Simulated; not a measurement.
# Tl4Zr2S6, r2SCAN: a self-consistent calculation at fixed positions

Program: an electronic-structure code (development build), plane waves with its own PAW datasets. The cell is a slab in vacuum. It was generated, and needn't be a real material.

## Input

Lengths are in Å, energies in eV and positions fractional. Keys for the starting density, mixing and convergence are left out.

```yaml
crystal:
  lattice:
    - [10.240542, 0.0, 0.0]
    - [-0.088231, -3.629223, 0.0]
    - [0.0, 0.0, 21.392442]
  atoms:
    - { symbol: Tl, position: [0.592298, 0.201177, 0.575916] }
    - { symbol: Tl, position: [0.293492, 0.673484, 0.53419994] }
    - { symbol: Tl, position: [0.969791, 0.220776, 0.45737114] }
    - { symbol: Tl, position: [0.927414, 0.746475, 0.64434064] }
    - { symbol: Zr, position: [0.322626, 0.183075, 0.34844274] }
    - { symbol: Zr, position: [0.646602, 0.693767, 0.39829346] }
    - { symbol: S, position: [0.146145, 0.250404, 0.59899721] }
    - { symbol: S, position: [0.779498, 0.757644, 0.5016994] }
    - { symbol: S, position: [0.766515, 0.243805, 0.33825394] }
    - { symbol: S, position: [0.195278, 0.75797, 0.38000048] }
    - { symbol: S, position: [0.487293, 0.208172, 0.43891342] }
    - { symbol: S, position: [0.425079, 0.761436, 0.66174606] }
kpoints:
  mp_grid: { grid: [2, 5, 1], shift: [0.0, 0.0, 0.0] }
magnetization:
  spin_polarized: false
scf:
  occupations: { method: fermi_dirac }
hamiltonian:
  pseudopotentials: { kind: paw }
  xc: r2scan
basis:
  ecutwfc: 500
efield:
  axis: 3
  dipole_correction: true
```

## Result

- Free energy: -59663.9491 eV per cell, -4971.9958 eV per atom (its zero depends on the PAW datasets)
- Energy extrapolated to zero smearing: -59663.7998 eV per cell
- Valence electrons: 112
- k-points at the start of the run: 6
- Spin: not polarised

Electrons near each atom are the smooth valence density's integral over a sphere (radii in Å: Tl 1.40, Zr 1.40, S 1.32). The spheres may overlap, only waves up to 11 Å⁻¹ are summed, and the values aren't ionic charges.

| Atom | Electrons |
|---|---|
| Tl 1 | 11.16 |
| Tl 2 | 11.26 |
| Tl 3 | 11.21 |
| Tl 4 | 11.13 |
| Zr 5 | 10.23 |
| Zr 6 | 9.92 |
| S 7 | 5.18 |
| S 8 | 5.29 |
| S 9 | 5.33 |
| S 10 | 5.63 |
| S 11 | 5.43 |
| S 12 | 4.92 |

Long-wave Fourier components of the smooth valence density, as the integral over the cell of the density times exp(-iG·r), in electrons:

| h k l | d, Å | Re | Im |
|---|---|---|---|
| 0 0 1 | 21.392 | -87.1 | -4.01 |
| 0 0 2 | 10.696 | 32.2 | 4.59 |
| 1 0 0 | 10.238 | -5.94 | -0.15 |
| 1 0 1 | 9.235 | 3.44 | 5.34 |
| 1 0 -1 | 9.235 | 5.42 | -6.23 |
| 1 0 2 | 7.396 | -1.55 | -4.14 |
| 1 0 -2 | 7.396 | -0.77 | 7.08 |
| 0 0 3 | 7.131 | 13.0 | -1.63 |
| 1 0 3 | 5.851 | 2.96 | -3.30 |
| 1 0 -3 | 5.851 | -6.65 | 0.45 |
| 0 0 4 | 5.348 | -24.9 | -2.11 |
| 2 0 0 | 5.119 | -3.24 | 5.88 |
| 2 0 1 | 4.978 | -1.17 | 12.4 |
| 2 0 -1 | 4.978 | 4.58 | -15.8 |

This state isn't known to be the ground state.
